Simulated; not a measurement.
# BAs, r2SCAN: a self-consistent calculation at fixed positions

Program: an electronic-structure code (development build), plane waves with its own PAW datasets. The cell matches entry 9008833 of the Crystallography Open Database, at 1.041 times its volume per atom.

## Input

Lengths are in Å, energies in eV and positions fractional. Keys for the starting density, mixing and convergence are left out.

```yaml
crystal:
  lattice:
    - [0.0, 2.42038241, 2.42038241]
    - [2.42038241, 0.0, 2.42038241]
    - [2.42038241, 2.42038241, 0.0]
  atoms:
    - { symbol: B, position: [0.0, 0.0, 0.0] }
    - { symbol: As, position: [0.25, 0.25, 0.25] }
kpoints:
  mp_grid: { grid: [6, 6, 6], shift: [0.0, 0.0, 0.0] }
magnetization:
  spin_polarized: false
scf:
  occupations: { method: fermi_dirac }
  lower_state_search: "off"
hamiltonian:
  pseudopotentials: { kind: paw }
  xc: r2scan
basis:
  ecutwfc: 500
```

## Result

- Free energy: -5021.3086 eV per cell, -2510.6543 eV per atom (its zero depends on the PAW datasets)
- Energy extrapolated to zero smearing: -5021.3086 eV per cell
- Valence electrons: 18
- k-points at the start of the run: 16
- Spin: not polarised

Electrons near each atom are the smooth valence density's integral over a sphere (radii in Å: B 1.15, As 1.40). The spheres may overlap, only waves up to 11 Å⁻¹ are summed, and the values aren't ionic charges.

| Atom | Electrons |
|---|---|
| B 1 | 2.98 |
| As 2 | 14.52 |

Long-wave Fourier components of the smooth valence density, as its integral over the cell times exp(-iG·r), in electrons:

| h k l | d, Å | Re | Im |
|---|---|---|---|
| 0 0 1 | 2.795 | 1.28 | -9.60 |
| 0 1 0 | 2.795 | 1.28 | -9.60 |
| 1 0 0 | 2.795 | 1.28 | -9.60 |
| 1 1 1 | 2.795 | 1.28 | 9.60 |
| 0 1 1 | 2.420 | -7.69 | 0.00 |
| 1 0 1 | 2.420 | -7.69 | 0.00 |
| 1 1 0 | 2.420 | -7.69 | 0.00 |
| 0 1 -1 | 1.712 | 6.19 | 0.00 |
| 1 0 -1 | 1.712 | 6.19 | 0.00 |
| 1 1 2 | 1.712 | 6.19 | 0.00 |
| 1 -1 0 | 1.712 | 6.19 | 0.00 |
| 1 2 1 | 1.712 | 6.19 | 0.00 |
| 2 1 1 | 1.712 | 6.19 | 0.00 |
| 0 1 2 | 1.460 | -0.05 | 4.84 |

This state isn't known to be the ground state.
